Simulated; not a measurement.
# Li4O8B4, r2SCAN: a self-consistent calculation at fixed positions

Program: an electronic-structure code (development build), plane waves with its own PAW datasets. The cell is a known structure type with other elements put in, then strained and with its atoms displaced. It was generated, and needn't be a real material.

## Input

Lengths are in Å, energies in eV and positions fractional. Keys for the starting density, mixing and convergence are left out.

```yaml
crystal:
  lattice:
    - [4.91617, -0.04919, 0.124813]
    - [-0.058052, 5.863563, -0.039036]
    - [0.11579, -0.030685, 4.680282]
  atoms:
    - { symbol: Li, position: [0.421914, 0.124566, 0.510866] }
    - { symbol: Li, position: [0.585416, 0.872617, 0.004524] }
    - { symbol: Li, position: [0.105674, 0.622058, 4.5e-05] }
    - { symbol: Li, position: [0.907564, 0.37443, 0.523473] }
    - { symbol: O, position: [0.058052, 0.107021, 0.349221] }
    - { symbol: O, position: [0.931029, 0.863886, 0.862811] }
    - { symbol: O, position: [0.429952, 0.62487, 0.885495] }
    - { symbol: O, position: [0.563491, 0.40008, 0.374255] }
    - { symbol: B, position: [0.063227, 0.11749, 0.997808] }
    - { symbol: B, position: [0.936606, 0.876209, 0.508272] }
    - { symbol: B, position: [0.430396, 0.630841, 0.509901] }
    - { symbol: B, position: [0.584684, 0.384491, 0.981224] }
    - { symbol: O, position: [0.429821, 0.129688, 0.894038] }
    - { symbol: O, position: [0.608255, 0.873604, 0.409895] }
    - { symbol: O, position: [0.099583, 0.633869, 0.378536] }
    - { symbol: O, position: [0.894028, 0.354426, 0.872538] }
kpoints:
  mp_grid: { grid: [4, 3, 4], shift: [0.0, 0.5, 0.5] }
magnetization:
  spin_polarized: false
scf:
  occupations: { method: fermi_dirac }
  lower_state_search: "off"
hamiltonian:
  pseudopotentials: { kind: paw }
  xc: r2scan
basis:
  ecutwfc: 500
```

## Result

- Free energy: -6005.2760 eV per cell, -375.3298 eV per atom (its zero depends on the PAW datasets)
- Energy extrapolated to zero smearing: -6005.2760 eV per cell
- Valence electrons: 72
- k-points at the start of the run: 24
- Spin: not polarised

Electrons near each atom are the smooth valence density's integral over a sphere (radii in Å: Li 1.40, O 0.95, B 1.15). The spheres may overlap, only waves up to 11 Å⁻¹ are summed, and the values aren't ionic charges.

| Atom | Electrons |
|---|---|
| Li 1 | 4.56 |
| Li 2 | 5.02 |
| Li 3 | 5.22 |
| Li 4 | 4.99 |
| O 5 | 5.77 |
| O 6 | 5.75 |
| O 7 | 5.77 |
| O 8 | 5.74 |
| B 9 | 2.74 |
| B 10 | 3.06 |
| B 11 | 2.91 |
| B 12 | 2.97 |
| O 13 | 5.70 |
| O 14 | 5.75 |
| O 15 | 5.71 |
| O 16 | 5.79 |

Long-wave Fourier components of the smooth valence density, as the integral over the cell of the density times exp(-iG·r), in electrons:

| h k l | d, Å | Re | Im |
|---|---|---|---|
| 0 1 0 | 5.862 | 0.16 | 1.32 |
| 1 0 0 | 4.911 | -0.59 | 1.53 |
| 0 0 1 | 4.676 | 0.12 | 0.84 |
| 1 -1 0 | 3.801 | 0.16 | 0.48 |
| 1 1 0 | 3.729 | 2.52 | 1.10 |
| 0 1 -1 | 3.678 | -0.19 | -0.25 |
| 0 1 1 | 3.633 | 0.12 | -0.30 |
| 1 0 1 | 3.474 | -1.97 | -1.50 |
| 1 0 -1 | 3.305 | 1.20 | -0.15 |
| 1 -1 1 | 3.019 | -0.15 | -1.89 |
| 1 1 1 | 2.959 | 1.08 | -1.00 |
| 0 2 0 | 2.931 | -0.03 | -0.24 |
| 1 -1 -1 | 2.884 | -1.50 | 2.04 |
| 1 1 -1 | 2.874 | 0.15 | 1.01 |

This state isn't known to be the ground state.
